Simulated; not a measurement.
# Ir2PTm2Ni2Sb2, r2SCAN: a self-consistent calculation at fixed positions

Program: an electronic-structure code (development build), plane waves with its own PAW datasets. The cell is a stack of two films. It was generated, and needn't be a real material.

## Input

Lengths are in Å, energies in eV and positions fractional. Keys for the starting density, mixing and convergence are left out.

```yaml
crystal:
  lattice:
    - [4.19809, -0.028884, -0.024034]
    - [2.124059, -3.694175, -0.086804]
    - [-0.066891, 0.24035, 11.016571]
  atoms:
    - { symbol: Ir, position: [0.071246, 0.485394, 0.178363] }
    - { symbol: Ir, position: [0.416436, 0.863619, 0.054551] }
    - { symbol: P, position: [0.768009, 0.165399, 0.120235] }
    - { symbol: Tm, position: [0.96667, 0.937317, 0.408257] }
    - { symbol: Tm, position: [0.288065, 0.304435, 0.751107] }
    - { symbol: Ni, position: [0.630835, 0.633554, 0.325783] }
    - { symbol: Ni, position: [0.972419, 0.936473, 0.67174] }
    - { symbol: Sb, position: [0.625835, 0.601294, 0.58226] }
    - { symbol: Sb, position: [0.931416, 0.957299, 0.93173] }
kpoints:
  mp_grid: { grid: [5, 5, 2], shift: [0.0, 0.5, 0.0] }
magnetization:
  spin_polarized: false
scf:
  occupations: { method: fermi_dirac }
  lower_state_search: standard
hamiltonian:
  pseudopotentials: { kind: paw }
  xc: r2scan
basis:
  ecutwfc: 500
```

## Result

- Free energy: -75189.1632 eV per cell, -8354.3515 eV per atom (its zero depends on the PAW datasets)
- Energy extrapolated to zero smearing: -75188.7903 eV per cell
- Valence electrons: 151
- k-points at the start of the run: 26
- Spin: not polarised

Electrons near each atom are the smooth valence density's integral over a sphere (radii in Å: Ir 1.40, P 1.39, Tm 1.40, Ni 1.38, Sb 1.40). The spheres may overlap, only waves up to 11 Å⁻¹ are summed, and the values aren't ionic charges.

| Atom | Electrons |
|---|---|
| Ir 1 | 16.16 |
| Ir 2 | 16.36 |
| P 3 | 5.27 |
| Tm 4 | 21.03 |
| Tm 5 | 21.12 |
| Ni 6 | 17.88 |
| Ni 7 | 17.98 |
| Sb 8 | 13.39 |
| Sb 9 | 13.71 |

Long-wave Fourier components of the smooth valence density, as its integral over the cell times exp(-iG·r), in electrons:

| h k l | d, Å | Re | Im |
|---|---|---|---|
| 0 0 1 | 11.009 | -8.48 | -0.33 |
| 0 0 2 | 5.504 | -13.6 | -7.03 |
| 0 1 0 | 3.677 | 12.9 | 21.7 |
| 0 0 3 | 3.670 | 27.8 | -23.2 |
| 1 1 0 | 3.667 | 9.26 | 2.66 |
| 1 0 0 | 3.625 | 20.2 | 3.15 |
| 0 1 -1 | 3.533 | -17.3 | -23.1 |
| 1 1 -1 | 3.511 | 4.81 | -1.77 |
| 1 0 1 | 3.454 | 9.13 | -14.9 |
| 1 1 1 | 3.447 | -37.7 | 3.99 |
| 0 1 1 | 3.444 | 24.2 | 3.31 |
| 1 0 -1 | 3.432 | -22.2 | -19.8 |
| 0 1 -2 | 3.119 | 27.5 | 8.56 |
| 1 1 -2 | 3.096 | 28.9 | -24.5 |

This state isn't known to be the ground state.
